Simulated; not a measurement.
# Ga2Tl2, a composed functional: a self-consistent calculation at fixed positions

Program: an electronic-structure code (development build), plane waves with its own PAW datasets. The cell is a known structure type with other elements put in, then strained and with its atoms displaced. It was generated, and needn't be a real material.

## Input

Lengths are in Å, energies in eV and positions fractional. Keys for the starting density, mixing and convergence are left out.

```yaml
crystal:
  lattice:
    - [3.93676, 0.008344, 0.005505]
    - [-1.961154, 3.406289, -0.013397]
    - [0.008968, -0.020023, 6.420509]
  atoms:
    - { symbol: Ga, position: [0.63678, 0.313966, 0.008202] }
    - { symbol: Ga, position: [0.318546, 0.682374, 0.49555] }
    - { symbol: Tl, position: [0.674501, 0.338539, 0.383105] }
    - { symbol: Tl, position: [0.332602, 0.653872, 0.870863] }
kpoints:
  mp_grid: { grid: [3, 3, 2], shift: [0, 0, 0] }
magnetization:
  spin_polarized: false
scf:
  occupations: { method: fermi_dirac }
hamiltonian:
  pseudopotentials: { kind: paw }
  xc:
    exchange: pbe
    correlation: pbe
    exx: { coeff: 0.397, omega: 0.252 }
basis:
  ecutwfc: 420
```

## Result

The hybrid ran on the mesh above. Its free energy and density were then corrected to a 5×5×3 mesh, by adding the change that a PBE run showed between the two meshes.

- Free energy: -30462.2128 eV per cell, -7615.5532 eV per atom (its zero depends on the PAW datasets)
- Valence electrons: 52
- k-points at the start of the run: 10
- Spin: not polarised

Electrons near each atom are the smooth valence density's integral over a sphere (radii in Å: Ga 1.40, Tl 1.40). The spheres may overlap, only waves up to 11 Å⁻¹ are summed, and the values aren't ionic charges.

| Atom | Electrons |
|---|---|
| Ga 1 | 12.45 |
| Ga 2 | 12.59 |
| Tl 3 | 11.79 |
| Tl 4 | 11.72 |

Long-wave Fourier components of the smooth valence density, as its integral over the cell times exp(-iG·r), in electrons:

| h k l | d, Å | Re | Im |
|---|---|---|---|
| 0 0 1 | 6.420 | -0.63 | -0.34 |
| 1 0 0 | 3.416 | -17.8 | -1.30 |
| 0 1 0 | 3.410 | -16.3 | -0.28 |
| 1 -1 0 | 3.403 | -18.0 | -1.03 |
| 0 0 2 | 3.210 | 19.1 | 14.3 |
| 0 1 -1 | 3.020 | 8.48 | -8.23 |
| 1 0 -1 | 3.017 | -10.8 | 6.38 |
| 1 0 1 | 3.015 | 6.43 | 6.44 |
| 1 -1 1 | 3.014 | -6.18 | -5.70 |
| 0 1 1 | 3.004 | -8.03 | -8.45 |
| 1 -1 -1 | 3.000 | 11.3 | -6.90 |
| 0 1 -2 | 2.345 | -5.34 | 4.60 |
| 1 -1 2 | 2.342 | -9.93 | -6.35 |
| 1 0 -2 | 2.340 | -9.34 | 3.87 |

This state isn't known to be the ground state.
